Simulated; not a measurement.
# Ru4Sb4Pd4, PBE: a self-consistent calculation at fixed positions

Program: an electronic-structure code (development build), plane waves with its own PAW datasets. The cell is a known structure type with other elements put in, then strained and with its atoms displaced. It was generated, and needn't be a real material.

## Input

Lengths are in Å, energies in eV and positions fractional. Keys for the starting density, mixing and convergence are left out.

```yaml
crystal:
  lattice:
    - [5.853716, -0.179635, 0.126922]
    - [-0.179635, 5.943659, 0.185216]
    - [0.126922, 0.185216, 5.995886]
  atoms:
    - { symbol: Ru, position: [0.021521, 0.994823, 0.981684] }
    - { symbol: Ru, position: [0.517212, 0.001151, 0.522108] }
    - { symbol: Ru, position: [0.491573, 0.537304, 0.029509] }
    - { symbol: Ru, position: [0.978143, 0.496106, 0.495731] }
    - { symbol: Sb, position: [0.605248, 0.632937, 0.617451] }
    - { symbol: Sb, position: [0.864278, 0.36934, 0.081548] }
    - { symbol: Sb, position: [0.140272, 0.867121, 0.38732] }
    - { symbol: Sb, position: [0.386777, 0.114547, 0.872163] }
    - { symbol: Pd, position: [0.395974, 0.35869, 0.379641] }
    - { symbol: Pd, position: [0.107093, 0.658462, 0.890849] }
    - { symbol: Pd, position: [0.900145, 0.108427, 0.59532] }
    - { symbol: Pd, position: [0.606995, 0.879264, 0.137582] }
kpoints:
  mp_grid: { grid: [3, 3, 3], shift: [0.0, 0.0, 0.5] }
magnetization:
  spin_polarized: false
scf:
  occupations: { method: fermi_dirac }
  lower_state_search: "off"
hamiltonian:
  pseudopotentials: { kind: paw }
  xc: pbe
basis:
  ecutwfc: 420
```

## Result

- Free energy: -77334.0644 eV per cell, -6444.5054 eV per atom (its zero depends on the PAW datasets)
- Energy extrapolated to zero smearing: -77333.8814 eV per cell
- Valence electrons: 196
- k-points at the start of the run: 14
- Spin: not polarised

Electrons near each atom are the smooth valence density's integral over a sphere (radii in Å: Ru 1.40, Sb 1.40, Pd 1.40). The spheres may overlap, only waves up to 11 Å⁻¹ are summed, and the values aren't ionic charges.

| Atom | Electrons |
|---|---|
| Ru 1 | 15.89 |
| Ru 2 | 15.99 |
| Ru 3 | 15.71 |
| Ru 4 | 15.51 |
| Sb 5 | 13.54 |
| Sb 6 | 13.41 |
| Sb 7 | 13.51 |
| Sb 8 | 13.64 |
| Pd 9 | 17.61 |
| Pd 10 | 17.76 |
| Pd 11 | 17.70 |
| Pd 12 | 17.69 |

Long-wave Fourier components of the smooth valence density, as its integral over the cell times exp(-iG·r), in electrons:

| h k l | d, Å | Re | Im |
|---|---|---|---|
| 0 0 1 | 5.982 | -1.46 | -0.17 |
| 0 1 0 | 5.926 | 6.50 | 6.35 |
| 1 0 0 | 5.841 | -3.10 | -0.28 |
| 0 1 1 | 4.352 | -3.36 | 15.3 |
| 1 -1 0 | 4.297 | -1.82 | 0.79 |
| 1 0 1 | 4.278 | 2.54 | 7.97 |
| 1 0 -1 | 4.087 | 0.93 | -14.3 |
| 0 1 -1 | 4.082 | -1.17 | 4.87 |
| 1 1 0 | 4.035 | 3.60 | -0.17 |
| 1 -1 -1 | 3.512 | 1.36 | 1.14 |
| 1 -1 1 | 3.469 | 7.61 | -6.19 |
| 1 1 1 | 3.468 | 11.8 | -1.01 |
| 1 1 -1 | 3.235 | 8.59 | -4.93 |
| 0 0 2 | 2.991 | 49.4 | -1.53 |

This state isn't known to be the ground state.
